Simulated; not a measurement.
# PbCrO3, a composed functional: a self-consistent calculation at fixed positions

Program: an electronic-structure code (development build), plane waves with its own PAW datasets. The cell is a known structure type with other elements put in, at an estimated volume. It was generated, and needn't be a real material.

## Input

Lengths are in Å, energies in eV and positions fractional. Keys for the starting density, mixing and convergence are left out.

```yaml
crystal:
  lattice:
    - [3.89693114, 0.0, 0.0]
    - [0.0, 3.89693114, 0.0]
    - [0.0, 0.0, 3.96184242]
  atoms:
    - { symbol: Pb, position: [0.0, 0.0, 0.0] }
    - { symbol: Cr, position: [0.5, 0.5, 0.523] }
    - { symbol: O, position: [0.5, 0.5, 0.061] }
    - { symbol: O, position: [0.5, 0.0, 0.563] }
    - { symbol: O, position: [0.0, 0.5, 0.563] }
kpoints:
  mp_grid: { grid: [5, 5, 5], shift: [0.0, 0.0, 0.0] }
magnetization:
  spin_polarized: false
scf:
  occupations: { method: fermi_dirac }
  lower_state_search: "off"
hamiltonian:
  pseudopotentials: { kind: paw }
  xc:
    exchange: { pbe: { weight: 1.0, kappa: 0.747, mu: 0.2518 } }
    correlation: lyp
basis:
  ecutwfc: 420
```

## Result

- Free energy: -17040.9772 eV per cell, -3408.1954 eV per atom (its zero depends on the PAW datasets)
- Energy extrapolated to zero smearing: -17040.9203 eV per cell
- Valence electrons: 46
- k-points at the start of the run: 18
- Spin: not polarised

Electrons near each atom are the smooth valence density's integral over a sphere (radii in Å: Pb 1.40, Cr 1.40, O 0.95). The spheres may overlap, only waves up to 11 Å⁻¹ are summed, and the values aren't ionic charges.

| Atom | Electrons |
|---|---|
| Pb 1 | 11.80 |
| Cr 2 | 14.31 |
| O 3 | 5.67 |
| O 4 | 5.67 |
| O 5 | 5.67 |

Long-wave Fourier components of the smooth valence density, as the integral over the cell of the density times exp(-iG·r), in electrons:

| h k l | d, Å | Re | Im |
|---|---|---|---|
| 0 0 1 | 3.962 | -5.96 | 3.54 |
| 0 1 0 | 3.897 | -6.46 | 0.00 |
| 1 0 0 | 3.897 | -6.46 | 0.00 |
| 0 1 1 | 2.778 | 11.6 | 0.34 |
| 0 1 -1 | 2.778 | 11.6 | -0.34 |
| 1 0 1 | 2.778 | 11.6 | 0.34 |
| 1 0 -1 | 2.778 | 11.6 | -0.34 |
| 1 1 0 | 2.756 | 11.3 | 0.00 |
| 1 -1 0 | 2.756 | 11.3 | 0.00 |
| 1 1 1 | 2.262 | 7.71 | -3.02 |
| 1 1 -1 | 2.262 | 7.71 | 3.02 |
| 1 -1 1 | 2.262 | 7.71 | -3.02 |
| 1 -1 -1 | 2.262 | 7.71 | 3.02 |
| 0 0 2 | 1.981 | 16.8 | -8.19 |

This state isn't known to be the ground state. Spin polarisation was switched off, and a magnetic state may lie much lower.
